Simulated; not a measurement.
# K2CrO2, PBE with spin-orbit coupling: a self-consistent calculation at fixed positions

Program: an electronic-structure code (development build), plane waves with its own PAW datasets. The cell is a known structure type with other elements put in, at an estimated volume. It was generated, and needn't be a real material.

## Input

Lengths are in Å, energies in eV and positions fractional. Keys for the starting density, mixing and convergence are left out.

```yaml
crystal:
  lattice:
    - [0.0, 3.922444, 0.0]
    - [3.922444, 0.0, 0.0]
    - [1.961222, 1.961222, -6.369902]
  atoms:
    - { symbol: K, position: [0.6574, 0.6574, 0.6852] }
    - { symbol: K, position: [0.3426, 0.3426, 0.3148] }
    - { symbol: Cr, position: [0.0, 0.0, 0.0], spin: 3, spin_axis: [0.28229, 0.28229, -0.91686] }
    - { symbol: O, position: [0.8686, 0.8686, 0.2628] }
    - { symbol: O, position: [0.1314, 0.1314, 0.7372] }
kpoints:
  mp_grid: { grid: [5, 5, 3], shift: [0.0, 0.0, 0.5] }
magnetization:
  noncollinear: true
  spin_orbit: true
scf:
  occupations: { method: fermi_dirac }
hamiltonian:
  pseudopotentials: { kind: paw_fr }
  xc: pbe
basis:
  ecutwfc: 420
```

## Result

- Free energy: -7589.4653 eV per cell, -1517.8931 eV per atom (its zero depends on the PAW datasets)
- Energy extrapolated to zero smearing: -7589.4374 eV per cell
- Valence electrons: 44
- k-points at the start of the run: 24
- Spin: spinor wavefunctions
- Total spin moment of the cell: about (1.5, 1.5, 0.0) μB

Electrons near each atom are the smooth valence density's integral over a sphere (radii in Å: K 1.40, Cr 1.40, O 0.95). The spheres may overlap, only waves up to 11 Å⁻¹ are summed, and the values aren't ionic charges. The spin moments are the program's own, under a smooth weight round each atom that overlaps its neighbours', so an atom can show some of a neighbour's spin and they needn't add up to the total.

| Atom | Electrons | Spin moment (x, y, z), μB |
|---|---|---|
| K 1 | 7.89 | 0.00, 0.00, 0.00 |
| K 2 | 7.89 | 0.00, 0.00, 0.00 |
| Cr 3 | 14.72 | 1.31, 1.31, -0.02 |
| O 4 | 5.71 | 0.07, 0.07, 0.00 |
| O 5 | 5.71 | 0.07, 0.07, 0.00 |

Long-wave Fourier components of the smooth valence density, as its integral over the cell times exp(-iG·r), in electrons:

| h k l | d, Å | Re | Im |
|---|---|---|---|
| 0 0 1 | 6.370 | 5.70 | 0.00 |
| 0 1 0 | 3.749 | 10.8 | 0.00 |
| 0 1 1 | 3.749 | 10.8 | 0.00 |
| 1 0 0 | 3.749 | 10.8 | 0.00 |
| 1 0 1 | 3.749 | 10.8 | 0.00 |
| 0 0 2 | 3.185 | -6.90 | 0.00 |
| 0 1 2 | 2.881 | 11.7 | 0.00 |
| 0 1 -1 | 2.881 | 11.7 | 0.00 |
| 1 0 2 | 2.881 | 11.7 | 0.00 |
| 1 0 -1 | 2.881 | 11.7 | 0.00 |
| 1 1 1 | 2.774 | 26.7 | 0.00 |
| 1 -1 0 | 2.774 | 26.7 | 0.00 |
| 1 1 0 | 2.543 | 4.07 | 0.00 |
| 1 1 2 | 2.543 | 4.07 | 0.00 |

This state isn't known to be the ground state.
